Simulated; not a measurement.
# K2La2Ti2O7, PBE: a self-consistent calculation at fixed positions

Program: an electronic-structure code (development build), plane waves with its own PAW datasets. The cell is a crystal's, with a point defect. It was generated, and needn't be a real material.

## Input

Lengths are in Å, energies in eV and positions fractional. Keys for the starting density, mixing and convergence are left out.

```yaml
crystal:
  lattice:
    - [3.864015, 0.019524, -0.005894]
    - [0.019524, 3.847177, 0.022793]
    - [-0.020666, 0.079919, 13.691454]
  atoms:
    - { symbol: K, position: [0.248366, 0.235165, 0.595114] }
    - { symbol: K, position: [0.739251, 0.762559, 0.403184] }
    - { symbol: La, position: [0.252242, 0.255988, 0.895124] }
    - { symbol: La, position: [0.749092, 0.740706, 0.100713] }
    - { symbol: Ti, position: [0.757318, 0.740715, 0.737918] }
    - { symbol: Ti, position: [0.250363, 0.257895, 0.25228] }
    - { symbol: O, position: [0.749714, 0.258501, 0.773692] }
    - { symbol: O, position: [0.246792, 0.728837, 0.221793] }
    - { symbol: O, position: [0.765988, 0.256797, 0.230444] }
    - { symbol: O, position: [0.251262, 0.254012, 0.384797] }
    - { symbol: O, position: [0.734057, 0.781809, 0.603633] }
    - { symbol: O, position: [0.254795, 0.25093, 0.076708] }
    - { symbol: O, position: [0.742462, 0.741227, 0.932131] }
kpoints:
  mp_grid: { grid: [5, 5, 2], shift: [0.5, 0.0, 0.0] }
magnetization:
  spin_polarized: false
scf:
  occupations: { method: fermi_dirac }
  lower_state_search: "off"
hamiltonian:
  pseudopotentials: { kind: paw }
  xc: pbe
basis:
  ecutwfc: 420
```

## Result

- Free energy: -24565.4057 eV per cell, -1889.6466 eV per atom (its zero depends on the PAW datasets)
- Energy extrapolated to zero smearing: -24565.3916 eV per cell
- Valence electrons: 106
- k-points at the start of the run: 26
- Spin: not polarised

Electrons near each atom are the smooth valence density's integral over a sphere (radii in Å: K 1.40, La 1.40, Ti 1.40, O 0.95). The spheres may overlap, only waves up to 11 Å⁻¹ are summed, and the values aren't ionic charges.

| Atom | Electrons |
|---|---|
| K 1 | 7.91 |
| K 2 | 7.89 |
| La 3 | 8.19 |
| La 4 | 8.23 |
| Ti 5 | 11.43 |
| Ti 6 | 12.14 |
| O 7 | 5.72 |
| O 8 | 5.76 |
| O 9 | 5.75 |
| O 10 | 5.65 |
| O 11 | 5.63 |
| O 12 | 5.61 |
| O 13 | 5.61 |

Long-wave Fourier components of the smooth valence density, as its integral over the cell times exp(-iG·r), in electrons:

| h k l | d, Å | Re | Im |
|---|---|---|---|
| 0 0 1 | 13.691 | 5.33 | -6.43 |
| 0 0 2 | 6.845 | -17.9 | -3.03 |
| 0 0 3 | 4.564 | 1.17 | 5.08 |
| 1 0 0 | 3.864 | -0.45 | 4.93 |
| 0 1 0 | 3.847 | -1.03 | -5.07 |
| 1 0 -1 | 3.722 | 19.3 | 0.29 |
| 1 0 1 | 3.716 | -18.6 | -0.33 |
| 0 1 1 | 3.715 | -11.7 | 0.36 |
| 0 1 -1 | 3.692 | 6.94 | -2.13 |
| 0 0 4 | 3.423 | -0.69 | 2.92 |
| 0 1 2 | 3.371 | 6.16 | 4.96 |
| 1 0 -2 | 3.369 | -1.67 | -3.06 |
| 1 0 2 | 3.360 | -1.16 | -3.61 |
| 0 1 -2 | 3.337 | -1.75 | 6.84 |

This state isn't known to be the ground state.
